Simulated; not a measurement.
# MgAl2F10Fe, PBE +U: a self-consistent calculation at fixed positions

Program: an electronic-structure code (development build), plane waves with its own PAW datasets. The cell is a stack of two films. It was generated, and needn't be a real material.

## Input

Lengths are in Å, energies in eV and positions fractional. Keys for the starting density, mixing and convergence are left out.

```yaml
crystal:
  lattice:
    - [3.557671, -0.106376, 0.03541]
    - [-1.635149, -4.645132, 0.005046]
    - [0.106, -0.050422, 10.690386]
  atoms:
    - { symbol: Mg, position: [0.30545, 0.10282, 0.274489] }
    - { symbol: Al, position: [0.013851, 0.518993, 0.050504] }
    - { symbol: F, position: [0.143796, 0.793512, 0.158606] }
    - { symbol: F, position: [0.44784, 0.397253, 0.384809] }
    - { symbol: F, position: [0.516199, 0.515738, 0.053194] }
    - { symbol: F, position: [0.905102, 0.281019, 0.180249] }
    - { symbol: F, position: [0.715326, 0.924563, 0.35719] }
    - { symbol: Fe, position: [0.644807, 0.653766, 0.536224] }
    - { symbol: Al, position: [0.947667, 0.234861, 0.763969] }
    - { symbol: F, position: [0.089927, 0.518414, 0.878023] }
    - { symbol: F, position: [0.799702, 0.952616, 0.65703] }
    - { symbol: F, position: [0.447111, 0.24771, 0.767868] }
    - { symbol: F, position: [0.829987, 9.3e-05, 0.895967] }
    - { symbol: F, position: [0.057246, 0.46519, 0.634845] }
kpoints:
  mp_grid: { grid: [5, 4, 2], shift: [0.5, 0.0, 0.5] }
magnetization:
  spin_polarized: true
scf:
  occupations: { method: fermi_dirac }
hamiltonian:
  pseudopotentials: { kind: paw }
  xc: pbe
  hubbard:
    projectors: all-electron-ortho-atomic
    sites: [{ species: Fe, l: d, u_eff: 1.23 }]
basis:
  ecutwfc: 420
```

## Result

- Free energy: -15576.6979 eV per cell, -1112.6213 eV per atom (its zero depends on the PAW datasets)
- Energy extrapolated to zero smearing: -15576.6977 eV per cell
- Valence electrons: 102
- k-points at the start of the run: 20
- Spin: collinear
- Total spin moment of the cell: about 4.0 μB

Electrons near each atom are the smooth valence density's integral over a sphere (radii in Å: Mg 1.40, Al 1.40, F 0.96, Fe 1.40). The spheres may overlap, only waves up to 11 Å⁻¹ are summed, and the values aren't ionic charges. The spin moments are the program's own, from other spheres that don't overlap.

| Atom | Electrons | Spin moment, μB |
|---|---|---|
| Mg 1 | 9.63 | 0.00 |
| Al 2 | 4.36 | 0.00 |
| F 3 | 6.81 | 0.00 |
| F 4 | 6.74 | 0.04 |
| F 5 | 6.83 | 0.00 |
| F 6 | 6.79 | 0.00 |
| F 7 | 6.70 | 0.03 |
| Fe 8 | 15.03 | 3.30 |
| Al 9 | 5.19 | 0.00 |
| F 10 | 6.80 | 0.00 |
| F 11 | 6.80 | 0.06 |
| F 12 | 6.85 | 0.00 |
| F 13 | 6.75 | 0.00 |
| F 14 | 6.78 | 0.04 |

Eigenvalues of the Hubbard occupation matrices (spin up; spin down):

- Fe 8 3d: 0.98 1.00 1.00 1.00 1.00; 0.03 0.05 0.05 0.12 0.98

Long-wave Fourier components of the smooth valence density, as its integral over the cell times exp(-iG·r), in electrons:

| h k l | d, Å | Re | Im |
|---|---|---|---|
| 0 0 1 | 10.688 | -7.20 | -1.71 |
| 0 0 2 | 5.344 | -6.26 | -4.23 |
| 0 1 0 | 4.692 | -7.28 | -0.61 |
| 0 1 1 | 4.310 | 0.05 | -14.4 |
| 0 1 -1 | 4.282 | 2.79 | -0.80 |
| 0 0 3 | 3.563 | -3.17 | 10.1 |
| 0 1 2 | 3.541 | -10.0 | 29.2 |
| 0 1 -2 | 3.511 | -27.9 | 10.7 |
| 1 0 0 | 3.390 | -3.38 | 9.39 |
| 1 -1 0 | 3.258 | 16.3 | 7.37 |
| 1 0 1 | 3.252 | 3.23 | -5.26 |
| 1 0 -1 | 3.212 | 20.3 | -16.0 |
| 1 -1 1 | 3.129 | -24.9 | -2.44 |
| 1 -1 -1 | 3.103 | -4.86 | -1.45 |

This state isn't known to be the ground state.
